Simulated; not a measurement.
# Sm8In4, PBE: a self-consistent calculation at fixed positions

Program: an electronic-structure code (development build), plane waves with its own PAW datasets. The cell is strained, with displaced atoms. It was generated, and needn't be a real material.

## Input

Lengths are in Å, energies in eV and positions fractional. Keys for the starting density, mixing and convergence are left out.

```yaml
crystal:
  lattice:
    - [8.135014, 4.599128, 0.046563]
    - [-2.720636, 4.614655, 0.019214]
    - [0.017065, 0.037538, 6.789758]
  atoms:
    - { symbol: Sm, position: [0.177731, 0.516301, 0.743352] }
    - { symbol: Sm, position: [0.678311, 0.012192, 0.736885] }
    - { symbol: Sm, position: [0.338304, 0.991965, 0.238752] }
    - { symbol: Sm, position: [0.825682, 0.486391, 0.25528] }
    - { symbol: In, position: [0.16869, 0.504422, 0.261424] }
    - { symbol: In, position: [0.65211, 0.012159, 0.234859] }
    - { symbol: In, position: [0.331175, 0.997599, 0.756122] }
    - { symbol: In, position: [0.835798, 0.511221, 0.752196] }
    - { symbol: Sm, position: [0.992354, 0.997026, 0.994763] }
    - { symbol: Sm, position: [0.494696, 0.500733, 0.009744] }
    - { symbol: Sm, position: [0.995073, 0.989765, 0.489733] }
    - { symbol: Sm, position: [0.48197, 0.504728, 0.503961] }
kpoints:
  mp_grid: { grid: [2, 4, 3], shift: [0.5, 0.5, 0.0] }
magnetization:
  spin_polarized: false
scf:
  occupations: { method: fermi_dirac }
  lower_state_search: "off"
hamiltonian:
  pseudopotentials: { kind: paw }
  xc: pbe
basis:
  ecutwfc: 420
```

## Result

- Free energy: -88316.1241 eV per cell, -7359.6770 eV per atom (its zero depends on the PAW datasets)
- Energy extrapolated to zero smearing: -88313.1602 eV per cell
- Valence electrons: 180
- k-points at the start of the run: 12
- Spin: not polarised

Electrons near each atom are the smooth valence density's integral over a sphere (radii in Å: Sm 1.40, In 1.40). The spheres may overlap, only waves up to 11 Å⁻¹ are summed, and the values aren't ionic charges.

| Atom | Electrons |
|---|---|
| Sm 1 | 13.79 |
| Sm 2 | 13.76 |
| Sm 3 | 13.80 |
| Sm 4 | 13.75 |
| In 5 | 11.59 |
| In 6 | 11.62 |
| In 7 | 11.60 |
| In 8 | 11.59 |
| Sm 9 | 13.73 |
| Sm 10 | 13.75 |
| Sm 11 | 13.74 |
| Sm 12 | 13.76 |

Long-wave Fourier components of the smooth valence density, as its integral over the cell times exp(-iG·r), in electrons:

| h k l | d, Å | Re | Im |
|---|---|---|---|
| 1 0 0 | 9.343 | -1.67 | -1.26 |
| 0 0 1 | 6.789 | -0.33 | -0.89 |
| 1 0 1 | 5.519 | -1.53 | 3.16 |
| 1 0 -1 | 5.466 | -1.69 | -1.32 |
| 0 1 0 | 5.356 | 0.03 | 1.80 |
| 1 -1 0 | 4.684 | 0.71 | 1.35 |
| 2 0 0 | 4.672 | 1.46 | 6.46 |
| 1 1 0 | 4.611 | 8.26 | 4.57 |
| 0 1 1 | 4.220 | 0.66 | -0.68 |
| 0 1 -1 | 4.190 | 4.58 | -0.88 |
| 2 0 1 | 3.867 | 3.16 | -4.08 |
| 1 -1 -1 | 3.858 | 4.96 | -4.06 |
| 1 -1 1 | 3.853 | -4.80 | -0.40 |
| 1 1 1 | 3.834 | -7.41 | -2.44 |

This state isn't known to be the ground state.
